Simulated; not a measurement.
# Sm6Mg3Pt3, a composed functional: a self-consistent calculation at fixed positions

Program: an electronic-structure code (development build), plane waves with its own PAW datasets. The system is an isolated atom, molecule or cluster in a periodic box.

## Input

Lengths are in Å, energies in eV and positions fractional. Keys for the starting density, mixing and convergence are left out.

```yaml
crystal:
  lattice:
    - [17.687756, 0.0, 0.0]
    - [0.0, 15.391806, 0.0]
    - [0.0, 0.0, 15.394918]
  atoms:
    - { symbol: Sm, position: [0.587899401, 0.338557547, 0.556106599] }
    - { symbol: Mg, position: [0.519916196, 0.373782477, 0.368296947] }
    - { symbol: Sm, position: [0.376050265, 0.360607685, 0.485450399] }
    - { symbol: Pt, position: [0.70538875, 0.462994381, 0.575289465] }
    - { symbol: Sm, position: [0.63858562, 0.517014078, 0.413736241] }
    - { symbol: Sm, position: [0.575505434, 0.559397817, 0.634163996] }
    - { symbol: Mg, position: [0.510727615, 0.661442453, 0.474716276] }
    - { symbol: Mg, position: [0.450928134, 0.430690708, 0.661510898] }
    - { symbol: Pt, position: [0.494539259, 0.479925858, 0.491222971] }
    - { symbol: Sm, position: [0.42582629, 0.53158975, 0.338489102] }
    - { symbol: Sm, position: [0.373510347, 0.586883269, 0.568562508] }
    - { symbol: Pt, position: [0.29461125, 0.511259455, 0.430588638] }
kpoints:
  mp_grid: { grid: [1, 1, 1], shift: [0.0, 0.0, 0.0] }
magnetization:
  spin_polarized: false
scf:
  occupations: { method: gaussian, width: 0.0201 }
  lower_state_search: "off"
hamiltonian:
  pseudopotentials: { kind: paw }
  xc: { exchange: { rpbe: 0.31, pbe: 0.69 }, correlation: lda }
basis:
  ecutwfc: 420
```

## Result

- Free energy: -93554.1057 eV per cell, -7796.1755 eV per atom (its zero depends on the PAW datasets)
- Energy extrapolated to zero smearing: -93554.1056 eV per cell
- Valence electrons: 180
- k-points at the start of the run: 1
- Spin: not polarised

Electrons near each atom are the smooth valence density's integral over a sphere (radii in Å: Sm 1.40, Mg 1.40, Pt 1.40). The spheres may overlap, only waves up to 11 Å⁻¹ are summed, and the values aren't ionic charges.

| Atom | Electrons |
|---|---|
| Sm 1 | 13.79 |
| Mg 2 | 9.10 |
| Sm 3 | 13.82 |
| Pt 4 | 16.93 |
| Sm 5 | 13.79 |
| Sm 6 | 13.81 |
| Mg 7 | 8.96 |
| Mg 8 | 8.99 |
| Pt 9 | 17.30 |
| Sm 10 | 13.86 |
| Sm 11 | 13.81 |
| Pt 12 | 16.97 |

Long-wave Fourier components of the smooth valence density, as its integral over the cell times exp(-iG·r), in electrons:

| h k l | d, Å | Re | Im |
|---|---|---|---|
| 1 0 0 | 17.688 | -130 | -3.59 |
| 0 0 1 | 15.395 | -147 | -0.01 |
| 0 1 0 | 15.392 | -150 | -14.6 |
| 1 0 1 | 11.613 | 88.5 | 3.10 |
| 1 0 -1 | 11.613 | 119 | 2.80 |
| 1 1 0 | 11.611 | 111 | 13.7 |
| 1 -1 0 | 11.611 | 99.5 | -7.54 |
| 0 1 1 | 10.885 | 122 | 14.3 |
| 0 1 -1 | 10.885 | 120 | 11.6 |
| 1 1 1 | 9.270 | -73.8 | -9.58 |
| 1 1 -1 | 9.270 | -102 | -13.0 |
| 1 -1 1 | 9.270 | -64.0 | 3.37 |
| 1 -1 -1 | 9.270 | -92.1 | 10.0 |
| 2 0 0 | 8.844 | 36.1 | 4.70 |

A later search on this cell and these settings reached a state 2.6 meV per atom lower, so the state above isn't the ground state.
